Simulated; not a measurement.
# GeLi, PBE: a self-consistent calculation at fixed positions

Program: an electronic-structure code (development build), plane waves with its own PAW datasets. The cell is a known structure type with other elements put in, at an estimated volume. It was generated, and needn't be a real material.

## Input

Lengths are in Å, energies in eV and positions fractional. Keys for the starting density, mixing and convergence are left out.

```yaml
crystal:
  lattice:
    - [0.0, 2.513605, 2.513605]
    - [2.513605, 0.0, 2.513605]
    - [2.513605, 2.513605, 0.0]
  atoms:
    - { symbol: Ge, position: [0.25, 0.25, 0.25] }
    - { symbol: Li, position: [0.0, 0.0, 0.0] }
kpoints:
  mp_grid: { grid: [6, 6, 6], shift: [0.0, 0.0, 0.0] }
magnetization:
  spin_polarized: false
scf:
  occupations: { method: fermi_dirac, width: 0.012 }
  lower_state_search: "off"
hamiltonian:
  pseudopotentials: { kind: paw }
  xc: pbe
basis:
  ecutwfc: 420
```

## Result

- Free energy: -4497.5599 eV per cell, -2248.7799 eV per atom (its zero depends on the PAW datasets)
- Energy extrapolated to zero smearing: -4497.5590 eV per cell
- Valence electrons: 17
- k-points at the start of the run: 16
- Spin: not polarised

Electrons near each atom are the smooth valence density's integral over a sphere (radii in Å: Ge 1.40, Li 1.40). The spheres may overlap, only waves up to 11 Å⁻¹ are summed, and the values aren't ionic charges.

| Atom | Electrons |
|---|---|
| Ge 1 | 12.84 |
| Li 2 | 3.71 |

Long-wave Fourier components of the smooth valence density, as its integral over the cell times exp(-iG·r), in electrons:

| h k l | d, Å | Re | Im |
|---|---|---|---|
| 0 0 1 | 2.902 | 1.81 | -9.41 |
| 0 1 0 | 2.902 | 1.81 | -9.41 |
| 1 0 0 | 2.902 | 1.81 | -9.41 |
| 1 1 1 | 2.902 | 1.81 | 9.41 |
| 0 1 1 | 2.514 | -6.93 | 0.00 |
| 1 0 1 | 2.514 | -6.93 | 0.00 |
| 1 1 0 | 2.514 | -6.93 | 0.00 |
| 0 1 -1 | 1.777 | 7.99 | 0.00 |
| 1 0 -1 | 1.777 | 7.99 | 0.00 |
| 1 1 2 | 1.777 | 7.99 | 0.00 |
| 1 2 1 | 1.777 | 7.99 | 0.00 |
| 1 -1 0 | 1.777 | 7.99 | 0.00 |
| 2 1 1 | 1.777 | 7.99 | 0.00 |
| 0 1 2 | 1.516 | 1.22 | 5.67 |

This state isn't known to be the ground state.
